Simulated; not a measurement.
# W, r2SCAN: a self-consistent calculation at fixed positions

Program: an electronic-structure code (development build), plane waves with its own PAW datasets. The cell matches entry 9006510 of the Crystallography Open Database, at 0.984 times its volume per atom.

## Input

Lengths are in Å, energies in eV and positions fractional. Keys for the starting density, mixing and convergence are left out.

```yaml
crystal:
  lattice:
    - [-1.60784966, 1.60784966, 1.60784966]
    - [1.60784966, -1.60784966, 1.60784966]
    - [1.60784966, 1.60784966, -1.60784966]
  atoms:
    - { symbol: W, position: [0.0, 0.0, 0.0] }
kpoints:
  mp_grid: { grid: [8, 8, 8], shift: [0.0, 0.0, 0.0] }
magnetization:
  spin_polarized: false
scf:
  occupations: { method: fermi_dirac }
  lower_state_search: "off"
hamiltonian:
  pseudopotentials: { kind: paw }
  xc: r2scan
basis:
  ecutwfc: 500
```

## Result

- Free energy: -10397.2763 eV per cell, -10397.2763 eV per atom (its zero depends on the PAW datasets)
- Energy extrapolated to zero smearing: -10397.2734 eV per cell
- Valence electrons: 14
- k-points at the start of the run: 29
- Spin: not polarised

Electrons near each atom are the smooth valence density's integral over a sphere (radii in Å: W 1.40). The spheres may overlap, only waves up to 11 Å⁻¹ are summed, and the values aren't ionic charges.

| Atom | Electrons |
|---|---|
| W 1 | 12.53 |

Long-wave Fourier components of the smooth valence density, as its integral over the cell times exp(-iG·r), in electrons:

| h k l | d, Å | Re | Im |
|---|---|---|---|
| 0 0 1 | 2.274 | 4.91 | 0.00 |
| 0 1 0 | 2.274 | 4.91 | 0.00 |
| 0 1 -1 | 2.274 | 4.91 | 0.00 |
| 1 0 0 | 2.274 | 4.91 | 0.00 |
| 1 0 -1 | 2.274 | 4.91 | 0.00 |
| 1 -1 0 | 2.274 | 4.91 | 0.00 |
| 1 1 -1 | 1.608 | 2.23 | 0.00 |
| 1 -1 1 | 1.608 | 2.23 | 0.00 |
| 1 -1 -1 | 1.608 | 2.23 | 0.00 |
| 0 1 1 | 1.313 | 1.10 | 0.00 |
| 0 1 -2 | 1.313 | 1.10 | 0.00 |
| 0 2 -1 | 1.313 | 1.10 | 0.00 |
| 1 0 1 | 1.313 | 1.10 | 0.00 |
| 1 0 -2 | 1.313 | 1.10 | 0.00 |

This state isn't known to be the ground state.
